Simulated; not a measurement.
# Ga4Gd2, a composed functional: a self-consistent calculation at fixed positions

Program: an electronic-structure code (development build), plane waves with its own PAW datasets. The cell is a known structure type with other elements put in, at an estimated volume. It was generated, and needn't be a real material.

## Input

Lengths are in Å, energies in eV and positions fractional. Keys for the starting density, mixing and convergence are left out.

```yaml
crystal:
  lattice:
    - [0.0, 4.161168, 0.0]
    - [4.161168, 0.0, 0.0]
    - [2.080584, 2.080584, -7.195768]
  atoms:
    - { symbol: Ga, position: [0.417, 0.417, 0.166] }
    - { symbol: Ga, position: [0.167, 0.667, 0.666] }
    - { symbol: Ga, position: [0.333, 0.833, 0.334] }
    - { symbol: Ga, position: [0.583, 0.583, 0.834] }
    - { symbol: Gd, position: [0.0, 0.0, 0.0] }
    - { symbol: Gd, position: [0.75, 0.25, 0.5] }
kpoints:
  mp_grid: { grid: [5, 5, 3], shift: [0.5, 0.5, 0.5] }
magnetization:
  spin_polarized: false
scf:
  occupations: { method: fermi_dirac }
  lower_state_search: "off"
hamiltonian:
  pseudopotentials: { kind: paw }
  xc: { exchange: { b88: 0.32, slater: 0.68 }, correlation: lyp }
basis:
  ecutwfc: 420
```

## Result

- Free energy: -33122.2832 eV per cell, -5520.3805 eV per atom (its zero depends on the PAW datasets)
- Energy extrapolated to zero smearing: -33121.4144 eV per cell
- Valence electrons: 88
- k-points at the start of the run: 24
- Spin: not polarised

Electrons near each atom are the smooth valence density's integral over a sphere (radii in Å: Ga 1.40, Gd 1.40). The spheres may overlap, only waves up to 11 Å⁻¹ are summed, and the values aren't ionic charges.

| Atom | Electrons |
|---|---|
| Ga 1 | 12.34 |
| Ga 2 | 12.34 |
| Ga 3 | 12.34 |
| Ga 4 | 12.34 |
| Gd 5 | 15.92 |
| Gd 6 | 15.92 |

Long-wave Fourier components of the smooth valence density, as the integral over the cell of the density times exp(-iG·r), in electrons:

| h k l | d, Å | Re | Im |
|---|---|---|---|
| 0 1 0 | 3.997 | -5.19 | 5.19 |
| 0 1 1 | 3.997 | -5.19 | -5.19 |
| 1 0 0 | 3.997 | -5.19 | -5.19 |
| 1 0 1 | 3.997 | -5.19 | 5.19 |
| 0 0 2 | 3.598 | 4.36 | 0.00 |
| 0 1 2 | 3.143 | 10.7 | -10.7 |
| 0 1 -1 | 3.143 | 10.8 | 10.8 |
| 1 0 2 | 3.143 | 10.7 | 10.7 |
| 1 0 -1 | 3.143 | 10.8 | -10.8 |
| 1 1 0 | 2.724 | 36.5 | 0.00 |
| 1 1 2 | 2.724 | 36.5 | 0.00 |
| 1 -1 1 | 2.724 | 36.5 | 0.00 |
| 1 -1 -1 | 2.724 | 36.5 | 0.00 |
| 0 1 3 | 2.367 | 21.8 | 21.8 |

This state isn't known to be the ground state. Spin polarisation was switched off, and a magnetic state may lie much lower.
